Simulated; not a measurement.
# Au2Rb2I6, a composed functional: a self-consistent calculation at fixed positions

Program: an electronic-structure code (development build), plane waves with its own PAW datasets. The cell is a slab in vacuum. It was generated, and needn't be a real material.

## Input

Lengths are in Å, energies in eV and positions fractional. Keys for the starting density, mixing and convergence are left out.

```yaml
crystal:
  lattice:
    - [7.815117, 0.0, 0.0]
    - [3.947514, -6.928243, 0.0]
    - [0.0, 0.0, 17.320517]
  atoms:
    - { symbol: Au, position: [0.229083, 0.227974, 0.30744] }
    - { symbol: Au, position: [0.569352, 0.566365, 0.086941] }
    - { symbol: Rb, position: [0.876733, 0.887572, 0.200266] }
    - { symbol: Rb, position: [0.568602, 0.576882, 0.406151] }
    - { symbol: I, position: [0.088513, 0.562256, 0.382822] }
    - { symbol: I, position: [0.887446, 0.372646, 0.2254] }
    - { symbol: I, position: [0.367576, 0.902107, 0.225214] }
    - { symbol: I, position: [0.559497, 0.087865, 0.382541] }
    - { symbol: I, position: [0.737146, 0.738413, 0.023081] }
    - { symbol: I, position: [0.397054, 0.394363, 0.153038] }
kpoints:
  mp_grid: { grid: [3, 3, 1], shift: [0.5, 0.0, 0.0] }
magnetization:
  spin_polarized: false
scf:
  occupations: { method: gaussian, width: 0.0263 }
  lower_state_search: "off"
hamiltonian:
  pseudopotentials: { kind: paw }
  xc:
    exchange: { pbe: { weight: 1.0, kappa: 0.51, mu: 0.2406 } }
    correlation: pbe
basis:
  ecutwfc: 420
```

## Result

- Free energy: -78001.9897 eV per cell, -7800.1990 eV per atom (its zero depends on the PAW datasets)
- Energy extrapolated to zero smearing: -78001.9897 eV per cell
- Valence electrons: 158
- k-points at the start of the run: 5
- Spin: not polarised

Electrons near each atom are the smooth valence density's integral over a sphere (radii in Å: Au 1.40, Rb 1.40, I 1.40). The spheres may overlap, only waves up to 11 Å⁻¹ are summed, and the values aren't ionic charges.

| Atom | Electrons |
|---|---|
| Au 1 | 17.85 |
| Au 2 | 17.78 |
| Rb 3 | 7.43 |
| Rb 4 | 7.42 |
| I 5 | 15.09 |
| I 6 | 15.03 |
| I 7 | 15.04 |
| I 8 | 15.12 |
| I 9 | 15.11 |
| I 10 | 15.09 |

Long-wave Fourier components of the smooth valence density, as the integral over the cell of the density times exp(-iG·r), in electrons:

| h k l | d, Å | Re | Im |
|---|---|---|---|
| 0 0 1 | 17.320 | 11.6 | -112 |
| 0 0 2 | 8.660 | -25.9 | 1.17 |
| 0 1 0 | 6.928 | -26.7 | -0.31 |
| 1 1 0 | 6.824 | -32.2 | -9.18 |
| 1 0 0 | 6.790 | -28.0 | 0.64 |
| 0 1 1 | 6.433 | -28.4 | 34.2 |
| 0 1 -1 | 6.433 | 0.83 | 8.22 |
| 1 1 1 | 6.349 | 3.30 | 1.09 |
| 1 1 -1 | 6.349 | 20.8 | -38.8 |
| 1 0 1 | 6.322 | -27.4 | 36.3 |
| 1 0 -1 | 6.322 | -0.27 | 8.06 |
| 0 0 3 | 5.774 | 12.8 | -18.6 |
| 0 1 2 | 5.410 | -0.49 | 46.2 |
| 0 1 -2 | 5.410 | -27.0 | 15.5 |

This state isn't known to be the ground state.
